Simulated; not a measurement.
# Cl8S2Sm4, PBE: a self-consistent calculation at fixed positions

Program: an electronic-structure code (development build), plane waves with its own PAW datasets. The cell is a crystal's, with a point defect. It was generated, and needn't be a real material.

## Input

Lengths are in Å, energies in eV and positions fractional. Keys for the starting density, mixing and convergence are left out.

```yaml
crystal:
  lattice:
    - [-0.057886, 6.4217, -0.132562]
    - [7.517644, -3.279641, 0.221952]
    - [0.827448, 0.135225, -6.679135]
  atoms:
    - { symbol: Cl, position: [0.903146, 0.991602, 0.739645] }
    - { symbol: S, position: [0.086326, 0.999815, 0.288257] }
    - { symbol: Cl, position: [0.312721, 0.820099, 0.92473] }
    - { symbol: Cl, position: [0.511668, 0.18821, 0.582909] }
    - { symbol: Cl, position: [0.687728, 0.187801, 0.076733] }
    - { symbol: Cl, position: [0.507093, 0.831835, 0.423226] }
    - { symbol: S, position: [0.109365, 0.454913, 0.677056] }
    - { symbol: Cl, position: [0.650438, 0.52973, 0.860981] }
    - { symbol: Cl, position: [0.913575, 0.552885, 0.337032] }
    - { symbol: Cl, position: [0.272675, 0.439066, 0.189844] }
    - { symbol: Sm, position: [0.349183, 0.245418, 0.89722] }
    - { symbol: Sm, position: [0.046361, 0.727662, 0.631736] }
    - { symbol: Sm, position: [0.665495, 0.776038, 0.067689] }
    - { symbol: Sm, position: [0.922141, 0.229109, 0.380484] }
kpoints:
  mp_grid: { grid: [3, 3, 3], shift: [0.0, 0.5, 0.5] }
magnetization:
  spin_polarized: false
scf:
  occupations: { method: fermi_dirac }
  lower_state_search: "off"
hamiltonian:
  pseudopotentials: { kind: paw }
  xc: pbe
basis:
  ecutwfc: 420
```

## Result

- Free energy: -43425.4923 eV per cell, -3101.8209 eV per atom (its zero depends on the PAW datasets)
- Energy extrapolated to zero smearing: -43423.9542 eV per cell
- Valence electrons: 132
- k-points at the start of the run: 14
- Spin: not polarised

Electrons near each atom are the smooth valence density's integral over a sphere (radii in Å: Cl 1.28, S 1.32, Sm 1.40). The spheres may overlap, only waves up to 11 Å⁻¹ are summed, and the values aren't ionic charges.

| Atom | Electrons |
|---|---|
| Cl 1 | 6.29 |
| S 2 | 5.30 |
| Cl 3 | 6.29 |
| Cl 4 | 6.30 |
| Cl 5 | 6.30 |
| Cl 6 | 6.23 |
| S 7 | 5.37 |
| Cl 8 | 6.48 |
| Cl 9 | 6.32 |
| Cl 10 | 6.35 |
| Sm 11 | 13.82 |
| Sm 12 | 13.84 |
| Sm 13 | 13.70 |
| Sm 14 | 13.83 |

Long-wave Fourier components of the smooth valence density, as its integral over the cell times exp(-iG·r), in electrons:

| h k l | d, Å | Re | Im |
|---|---|---|---|
| 0 1 0 | 7.450 | 1.66 | -0.99 |
| 0 0 1 | 6.691 | 3.19 | 2.86 |
| 1 -1 0 | 5.943 | 3.04 | 1.73 |
| 1 0 0 | 5.845 | 7.17 | 3.30 |
| 0 1 1 | 5.254 | -5.41 | 0.38 |
| 0 1 -1 | 4.741 | 4.63 | 2.43 |
| 1 0 1 | 4.583 | -15.6 | -2.26 |
| 1 -1 -1 | 4.449 | -0.91 | -2.64 |
| 1 -1 1 | 4.438 | 43.8 | 3.20 |
| 1 0 -1 | 4.241 | -37.9 | 2.57 |
| 1 -2 0 | 3.971 | -0.06 | 5.70 |
| 1 1 0 | 3.885 | -8.65 | 6.14 |
| 0 2 0 | 3.725 | -29.5 | -0.61 |
| 1 1 1 | 3.525 | -26.3 | -0.87 |

This state isn't known to be the ground state.
